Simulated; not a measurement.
# PrPb, r2SCAN: a self-consistent calculation at fixed positions

Program: an electronic-structure code (development build), plane waves with its own PAW datasets. The cell is a known structure type with other elements put in, then strained and with its atoms displaced. It was generated, and needn't be a real material.

## Input

Lengths are in Å, energies in eV and positions fractional. Keys for the starting density, mixing and convergence are left out.

```yaml
crystal:
  lattice:
    - [4.289695, -0.043403, 0.15891]
    - [-0.043403, 4.561909, -0.050898]
    - [0.197336, -0.063206, 5.593914]
  atoms:
    - { symbol: Pr, position: [0.547883, 0.587771, 0.302502] }
    - { symbol: Pb, position: [0.050374, 0.996696, 0.998246] }
kpoints:
  mp_grid: { grid: [4, 4, 3], shift: [0.0, 0.5, 0.5] }
magnetization:
  spin_polarized: false
scf:
  occupations: { method: fermi_dirac, width: 0.011 }
  lower_state_search: standard
hamiltonian:
  pseudopotentials: { kind: paw }
  xc: r2scan
basis:
  ecutwfc: 500
```

## Result

- Free energy: -18867.1704 eV per cell, -9433.5852 eV per atom (its zero depends on the PAW datasets)
- Energy extrapolated to zero smearing: -18867.1650 eV per cell
- Valence electrons: 27
- k-points at the start of the run: 24
- Spin: not polarised

Electrons near each atom are the smooth valence density's integral over a sphere (radii in Å: Pr 1.40, Pb 1.40). The spheres may overlap, only waves up to 11 Å⁻¹ are summed, and the values aren't ionic charges.

| Atom | Electrons |
|---|---|
| Pr 1 | 10.28 |
| Pb 2 | 11.98 |

Long-wave Fourier components of the smooth valence density, as its integral over the cell times exp(-iG·r), in electrons:

| h k l | d, Å | Re | Im |
|---|---|---|---|
| 0 0 1 | 5.582 | 8.49 | -9.09 |
| 0 1 0 | 4.560 | 3.32 | 4.68 |
| 1 0 0 | 4.281 | 1.94 | -0.76 |
| 0 1 -1 | 3.569 | 7.16 | -6.58 |
| 1 0 1 | 3.521 | 12.2 | 2.87 |
| 0 1 1 | 3.495 | 13.8 | 4.59 |
| 1 0 -1 | 3.285 | 7.82 | -8.86 |
| 1 -1 0 | 3.150 | 13.1 | -1.11 |
| 1 1 0 | 3.093 | 11.1 | -6.55 |
| 1 -1 1 | 2.827 | 6.05 | -7.41 |
| 0 0 2 | 2.791 | 2.59 | 3.26 |
| 1 1 1 | 2.749 | 1.79 | -3.72 |
| 1 -1 -1 | 2.667 | 3.40 | 1.76 |
| 1 1 -1 | 2.663 | 8.40 | 2.27 |

This state isn't known to be the ground state.
